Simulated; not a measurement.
# Co4Si2S8, a composed functional: a self-consistent calculation at fixed positions

Program: an electronic-structure code (development build), plane waves with its own PAW datasets. The cell is a known structure type with other elements put in, at an estimated volume. It was generated, and needn't be a real material.

## Input

Lengths are in Å, energies in eV and positions fractional. Keys for the starting density, mixing and convergence are left out.

```yaml
crystal:
  lattice:
    - [0.0, 4.81082838, 4.81082838]
    - [4.81082838, 0.0, 4.81082838]
    - [4.81082838, 4.81082838, 0.0]
  atoms:
    - { symbol: Co, position: [0.625, 0.625, 0.625] }
    - { symbol: Co, position: [0.125, 0.625, 0.625] }
    - { symbol: Co, position: [0.625, 0.625, 0.125] }
    - { symbol: Co, position: [0.625, 0.125, 0.625] }
    - { symbol: Si, position: [0.0, 0.0, 0.0] }
    - { symbol: Si, position: [0.25, 0.25, 0.25] }
    - { symbol: S, position: [0.3686, 0.3686, 0.3686] }
    - { symbol: S, position: [0.3558, 0.8814, 0.8814] }
    - { symbol: S, position: [0.3686, 0.3686, 0.8942] }
    - { symbol: S, position: [0.8814, 0.3558, 0.8814] }
    - { symbol: S, position: [0.8942, 0.3686, 0.3686] }
    - { symbol: S, position: [0.8814, 0.8814, 0.8814] }
    - { symbol: S, position: [0.3686, 0.8942, 0.3686] }
    - { symbol: S, position: [0.8814, 0.8814, 0.3558] }
kpoints:
  mp_grid: { grid: [3, 3, 3], shift: [0.0, 0.0, 0.0] }
magnetization:
  spin_polarized: false
scf:
  occupations: { method: gaussian, width: 0.053 }
  lower_state_search: "off"
hamiltonian:
  pseudopotentials: { kind: paw }
  xc: { exchange: { b88: 0.73, slater: 0.27 }, correlation: pbe }
basis:
  ecutwfc: 420
```

## Result

- Free energy: -28810.1350 eV per cell, -2057.8668 eV per atom (its zero depends on the PAW datasets)
- Energy extrapolated to zero smearing: -28810.1193 eV per cell
- Valence electrons: 124
- k-points at the start of the run: 4
- Spin: not polarised

Electrons near each atom are the smooth valence density's integral over a sphere (radii in Å: Co 1.39, Si 1.40, S 1.32). The spheres may overlap, only waves up to 11 Å⁻¹ are summed, and the values aren't ionic charges.

| Atom | Electrons |
|---|---|
| Co 1 | 16.44 |
| Co 2 | 16.44 |
| Co 3 | 16.44 |
| Co 4 | 16.44 |
| Si 5 | 5.02 |
| Si 6 | 5.02 |
| S 7 | 5.56 |
| S 8 | 5.56 |
| S 9 | 5.56 |
| S 10 | 5.56 |
| S 11 | 5.56 |
| S 12 | 5.56 |
| S 13 | 5.56 |
| S 14 | 5.56 |

Long-wave Fourier components of the smooth valence density, as its integral over the cell times exp(-iG·r), in electrons:

| h k l | d, Å | Re | Im |
|---|---|---|---|
| 0 0 1 | 5.555 | -17.4 | 17.4 |
| 0 1 0 | 5.555 | -17.4 | 17.4 |
| 1 0 0 | 5.555 | -17.4 | 17.4 |
| 1 1 1 | 5.555 | -17.4 | -17.4 |
| 0 1 -1 | 3.402 | 2.86 | 0.00 |
| 1 0 -1 | 3.402 | 2.86 | 0.00 |
| 1 1 2 | 3.402 | 2.86 | 0.00 |
| 1 2 1 | 3.402 | 2.86 | 0.00 |
| 1 -1 0 | 3.402 | 2.86 | 0.00 |
| 2 1 1 | 3.402 | 2.86 | 0.00 |
| 0 1 2 | 2.901 | 18.7 | 18.7 |
| 0 2 1 | 2.901 | 18.7 | 18.7 |
| 1 0 2 | 2.901 | 18.7 | 18.7 |
| 1 1 -1 | 2.901 | 18.7 | -18.7 |

This state isn't known to be the ground state.
